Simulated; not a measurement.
# Cu5Sc, r2SCAN: a self-consistent calculation at fixed positions

Program: an electronic-structure code (development build), plane waves with its own PAW datasets. The cell is a known structure type with other elements put in, then strained and with its atoms displaced. It was generated, and needn't be a real material.

## Input

Lengths are in Å, energies in eV and positions fractional. Keys for the starting density, mixing and convergence are left out.

```yaml
crystal:
  lattice:
    - [2.493918, 4.311349, 0.034836]
    - [-2.433556, 4.276499, 0.037629]
    - [-0.002229, 0.033386, 3.928785]
  atoms:
    - { symbol: Cu, position: [0.296322, 0.343253, 0.016322] }
    - { symbol: Cu, position: [0.631063, 0.714313, 0.005175] }
    - { symbol: Cu, position: [0.523006, 0.449655, 0.4785] }
    - { symbol: Cu, position: [0.537754, 0.978611, 0.507308] }
    - { symbol: Cu, position: [0.025857, 0.443931, 0.529558] }
    - { symbol: Sc, position: [0.960328, 0.062776, 0.040016] }
kpoints:
  mp_grid: { grid: [4, 4, 5], shift: [0.0, 0.5, 0.5] }
magnetization:
  spin_polarized: false
scf:
  occupations: { method: cold, width: 0.018 }
  lower_state_search: "off"
hamiltonian:
  pseudopotentials: { kind: paw }
  xc: r2scan
basis:
  ecutwfc: 500
```

## Result

- Free energy: -35296.9332 eV per cell, -5882.8222 eV per atom (its zero depends on the PAW datasets)
- Energy extrapolated to zero smearing: -35296.9331 eV per cell
- Valence electrons: 106
- k-points at the start of the run: 40
- Spin: not polarised

Electrons near each atom are the smooth valence density's integral over a sphere (radii in Å: Cu 1.40, Sc 1.40). The spheres may overlap, only waves up to 11 Å⁻¹ are summed, and the values aren't ionic charges.

| Atom | Electrons |
|---|---|
| Cu 1 | 18.94 |
| Cu 2 | 18.87 |
| Cu 3 | 18.86 |
| Cu 4 | 18.98 |
| Cu 5 | 18.93 |
| Sc 6 | 9.40 |

Long-wave Fourier components of the smooth valence density, as its integral over the cell times exp(-iG·r), in electrons:

| h k l | d, Å | Re | Im |
|---|---|---|---|
| 1 0 0 | 4.300 | -24.4 | 1.90 |
| 1 1 0 | 4.293 | -28.4 | -0.73 |
| 0 1 0 | 4.248 | -20.3 | -9.40 |
| 0 0 1 | 3.928 | -8.38 | -2.54 |
| 1 1 1 | 2.923 | 4.02 | -8.49 |
| 1 0 1 | 2.911 | 5.83 | -1.67 |
| 0 1 1 | 2.898 | 5.74 | 6.76 |
| 1 0 -1 | 2.890 | 6.06 | -8.04 |
| 1 1 -1 | 2.874 | 1.37 | 2.48 |
| 0 1 -1 | 2.870 | 7.95 | 7.65 |
| 2 1 0 | 2.490 | 16.4 | 2.55 |
| 1 -1 0 | 2.464 | 16.1 | 18.9 |
| 1 2 0 | 2.460 | 16.2 | -5.84 |
| 2 0 0 | 2.150 | 26.5 | -16.0 |

This state isn't known to be the ground state.
